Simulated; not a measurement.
# Sn8Pd2, a composed functional: a self-consistent calculation at fixed positions

Program: an electronic-structure code (development build), plane waves with its own PAW datasets. The cell is a slab in vacuum. It was generated, and needn't be a real material.

## Input

Lengths are in Å, energies in eV and positions fractional. Keys for the starting density, mixing and convergence are left out.

```yaml
crystal:
  lattice:
    - [6.492751, 0.0, 0.0]
    - [-3.10763, -8.529219, 0.0]
    - [0.0, 0.0, 16.003333]
  atoms:
    - { symbol: Sn, position: [0.313339, 0.743162, 0.036611] }
    - { symbol: Sn, position: [0.505739, 0.760652, 0.225481] }
    - { symbol: Sn, position: [0.387791, 0.435787, 0.140397] }
    - { symbol: Sn, position: [0.442469, 0.110379, 0.137882] }
    - { symbol: Pd, position: [0.047665, 0.927106, 0.039291] }
    - { symbol: Pd, position: [0.046108, 0.424027, 0.040185] }
    - { symbol: Sn, position: [0.793261, 0.624405, 0.022405] }
    - { symbol: Sn, position: [0.920769, 0.146537, 0.106075] }
    - { symbol: Sn, position: [0.964395, 0.46516, 0.20484] }
    - { symbol: Sn, position: [0.979883, 0.831073, 0.209725] }
kpoints:
  mp_grid: { grid: [3, 2, 1], shift: [0.5, 0.5, 0.0] }
magnetization:
  spin_polarized: false
scf:
  occupations: { method: fermi_dirac }
  lower_state_search: "off"
hamiltonian:
  pseudopotentials: { kind: paw }
  xc: { exchange: { rpbe: 0.31, pbe: 0.69 }, correlation: lda }
basis:
  ecutwfc: 420
```

## Result

- Free energy: -62724.2207 eV per cell, -6272.4221 eV per atom (its zero depends on the PAW datasets)
- Energy extrapolated to zero smearing: -62724.1219 eV per cell
- Valence electrons: 148
- k-points at the start of the run: 3
- Spin: not polarised

Electrons near each atom are the smooth valence density's integral over a sphere (radii in Å: Sn 1.40, Pd 1.40). The spheres may overlap, only waves up to 11 Å⁻¹ are summed, and the values aren't ionic charges.

| Atom | Electrons |
|---|---|
| Sn 1 | 12.14 |
| Sn 2 | 12.12 |
| Sn 3 | 12.22 |
| Sn 4 | 12.10 |
| Pd 5 | 17.29 |
| Pd 6 | 17.34 |
| Sn 7 | 12.15 |
| Sn 8 | 12.25 |
| Sn 9 | 12.13 |
| Sn 10 | 12.13 |

Long-wave Fourier components of the smooth valence density, as its integral over the cell times exp(-iG·r), in electrons:

| h k l | d, Å | Re | Im |
|---|---|---|---|
| 0 0 1 | 16.003 | 98.7 | -82.9 |
| 0 1 0 | 8.529 | -9.08 | 19.4 |
| 0 0 2 | 8.002 | 17.7 | -79.6 |
| 0 1 1 | 7.527 | 2.24 | 11.7 |
| 0 1 -1 | 7.527 | -14.4 | 5.13 |
| 1 0 0 | 6.100 | 31.1 | -10.6 |
| 1 -1 0 | 6.035 | -2.71 | 2.05 |
| 0 1 2 | 5.836 | -8.59 | 0.74 |
| 0 1 -2 | 5.836 | 4.47 | -0.43 |
| 1 0 1 | 5.700 | 23.3 | -18.9 |
| 1 0 -1 | 5.700 | 32.1 | -1.51 |
| 1 -1 1 | 5.647 | 2.94 | 0.17 |
| 1 -1 -1 | 5.647 | -5.57 | -2.16 |
| 0 0 3 | 5.334 | -4.14 | -28.9 |

This state isn't known to be the ground state.
